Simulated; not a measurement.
# NdB6, PBE: a self-consistent calculation at fixed positions

Program: an electronic-structure code (development build), plane waves with its own PAW datasets. The cell is a known structure type with other elements put in, at an estimated volume. It was generated, and needn't be a real material.

## Input

Lengths are in Å, energies in eV and positions fractional. Keys for the starting density, mixing and convergence are left out.

```yaml
crystal:
  lattice:
    - [4.16768271, 0.0, 0.0]
    - [0.0, 4.16768271, 0.0]
    - [0.0, 0.0, 4.16768271]
  atoms:
    - { symbol: Nd, position: [0.5, 0.5, 0.5], spin: -0.07 }
    - { symbol: B, position: [0.0, 0.0, 0.2972] }
    - { symbol: B, position: [0.0, 0.0, 0.7028] }
    - { symbol: B, position: [0.2972, 0.0, 0.0] }
    - { symbol: B, position: [0.7028, 0.0, 0.0] }
    - { symbol: B, position: [0.0, 0.2972, 0.0] }
    - { symbol: B, position: [0.0, 0.7028, 0.0] }
kpoints:
  mp_grid: { grid: [4, 4, 4], shift: [0.0, 0.0, 0.0] }
magnetization:
  spin_polarized: true
scf:
  occupations: { method: fermi_dirac }
hamiltonian:
  pseudopotentials: { kind: paw }
  xc: pbe
basis:
  ecutwfc: 420
```

## Result

- Free energy: -8270.1139 eV per cell, -1181.4448 eV per atom (its zero depends on the PAW datasets)
- Energy extrapolated to zero smearing: -8270.0442 eV per cell
- Valence electrons: 32
- k-points at the start of the run: 36 (the crystal's symmetry wasn't imposed)
- Spin: collinear
- Total spin moment of the cell: about -3.5 μB

Electrons near each atom are the smooth valence density's integral over a sphere (radii in Å: Nd 1.40, B 1.15). The spheres may overlap, only waves up to 11 Å⁻¹ are summed, and the values aren't ionic charges. The spin moments are the program's own, from other spheres that don't overlap.

| Atom | Electrons | Spin moment, μB |
|---|---|---|
| Nd 1 | 11.50 | -3.36 |
| B 2 | 3.57 | 0.00 |
| B 3 | 3.57 | 0.00 |
| B 4 | 3.57 | 0.00 |
| B 5 | 3.57 | 0.00 |
| B 6 | 3.57 | 0.00 |
| B 7 | 3.57 | 0.00 |

Long-wave Fourier components of the smooth valence density, as its integral over the cell times exp(-iG·r), in electrons:

| h k l | d, Å | Re | Im |
|---|---|---|---|
| 0 0 1 | 4.168 | -2.08 | 0.00 |
| 0 1 0 | 4.168 | -2.08 | 0.00 |
| 1 0 0 | 4.168 | -2.08 | 0.00 |
| 0 1 1 | 2.947 | 7.58 | 0.00 |
| 0 1 -1 | 2.947 | 7.58 | 0.00 |
| 1 0 1 | 2.947 | 7.58 | 0.00 |
| 1 0 -1 | 2.947 | 7.58 | 0.00 |
| 1 1 0 | 2.947 | 7.58 | 0.00 |
| 1 -1 0 | 2.947 | 7.58 | 0.00 |
| 1 1 1 | 2.406 | -6.53 | 0.00 |
| 1 1 -1 | 2.406 | -6.52 | 0.00 |
| 1 -1 1 | 2.406 | -6.52 | 0.00 |
| 1 -1 -1 | 2.406 | -6.52 | 0.00 |
| 0 0 2 | 2.084 | 5.05 | 0.00 |

This state isn't known to be the ground state. An open f shell has many self-consistent states, and a run often ends in a higher one.
